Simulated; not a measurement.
# PbNiF6, LDA: a self-consistent calculation at fixed positions

Program: an electronic-structure code (development build), plane waves with its own PAW datasets. The cell is a slab in vacuum. It was generated, and needn't be a real material.

## Input

Lengths are in Å, energies in eV and positions fractional. Keys for the starting density, mixing and convergence are left out.

```yaml
crystal:
  lattice:
    - [5.53335, 0.0, 0.0]
    - [-2.496551, 4.435249, 0.0]
    - [0.0, 0.0, 20.60496962]
  atoms:
    - { symbol: Pb, position: [0.31924, 0.718587, 0.54076354] }
    - { symbol: Ni, position: [0.955716, 0.108707, 0.43238983] }
    - { symbol: F, position: [0.572983, 0.519571, 0.5607631] }
    - { symbol: F, position: [0.63067, 0.057862, 0.48554835] }
    - { symbol: F, position: [0.729434, 0.657874, 0.41252184] }
    - { symbol: F, position: [0.142285, 0.97686, 0.50784771] }
    - { symbol: F, position: [0.963283, 0.427496, 0.58747816] }
    - { symbol: F, position: [0.147667, 0.450448, 0.45199314] }
kpoints:
  mp_grid: { grid: [4, 4, 1], shift: [0.0, 0.0, 0.0] }
magnetization:
  spin_polarized: false
scf:
  occupations: { method: fermi_dirac }
  lower_state_search: "off"
hamiltonian:
  pseudopotentials: { kind: paw }
  xc: lda
efield:
  axis: 3
  dipole_correction: true
  amplitude: 0.085
basis:
  ecutwfc: 420
```

## Result

- Free energy: -22130.4501 eV per cell, -2766.3063 eV per atom (its zero depends on the PAW datasets)
- Energy extrapolated to zero smearing: -22130.3227 eV per cell
- Valence electrons: 74
- k-points at the start of the run: 10
- Spin: not polarised

Electrons near each atom are the smooth valence density's integral over a sphere (radii in Å: Pb 1.40, Ni 1.38, F 0.96). The spheres may overlap, only waves up to 11 Å⁻¹ are summed, and the values aren't ionic charges.

| Atom | Electrons |
|---|---|
| Pb 1 | 12.07 |
| Ni 2 | 18.32 |
| F 3 | 6.55 |
| F 4 | 6.63 |
| F 5 | 6.54 |
| F 6 | 6.62 |
| F 7 | 6.60 |
| F 8 | 6.85 |

Long-wave Fourier components of the smooth valence density, as its integral over the cell times exp(-iG·r), in electrons:

| h k l | d, Å | Re | Im |
|---|---|---|---|
| 0 0 1 | 20.605 | -68.5 | -3.63 |
| 0 0 2 | 10.303 | 53.3 | 6.41 |
| 0 0 3 | 6.868 | -32.4 | -7.69 |
| 0 0 4 | 5.151 | 10.9 | 7.24 |
| 1 0 0 | 4.822 | 13.8 | 0.43 |
| 1 0 1 | 4.695 | -7.29 | -5.35 |
| 1 0 -1 | 4.695 | -16.8 | 6.88 |
| 1 -1 0 | 4.566 | 1.96 | 18.3 |
| 1 -1 1 | 4.458 | 3.34 | -25.2 |
| 1 -1 -1 | 4.458 | -5.75 | -8.65 |
| 0 1 0 | 4.435 | 0.52 | 0.13 |
| 1 0 2 | 4.367 | -1.12 | 7.70 |
| 1 0 -2 | 4.367 | 15.6 | -15.4 |
| 0 1 1 | 4.336 | -4.77 | -7.54 |

This state isn't known to be the ground state.
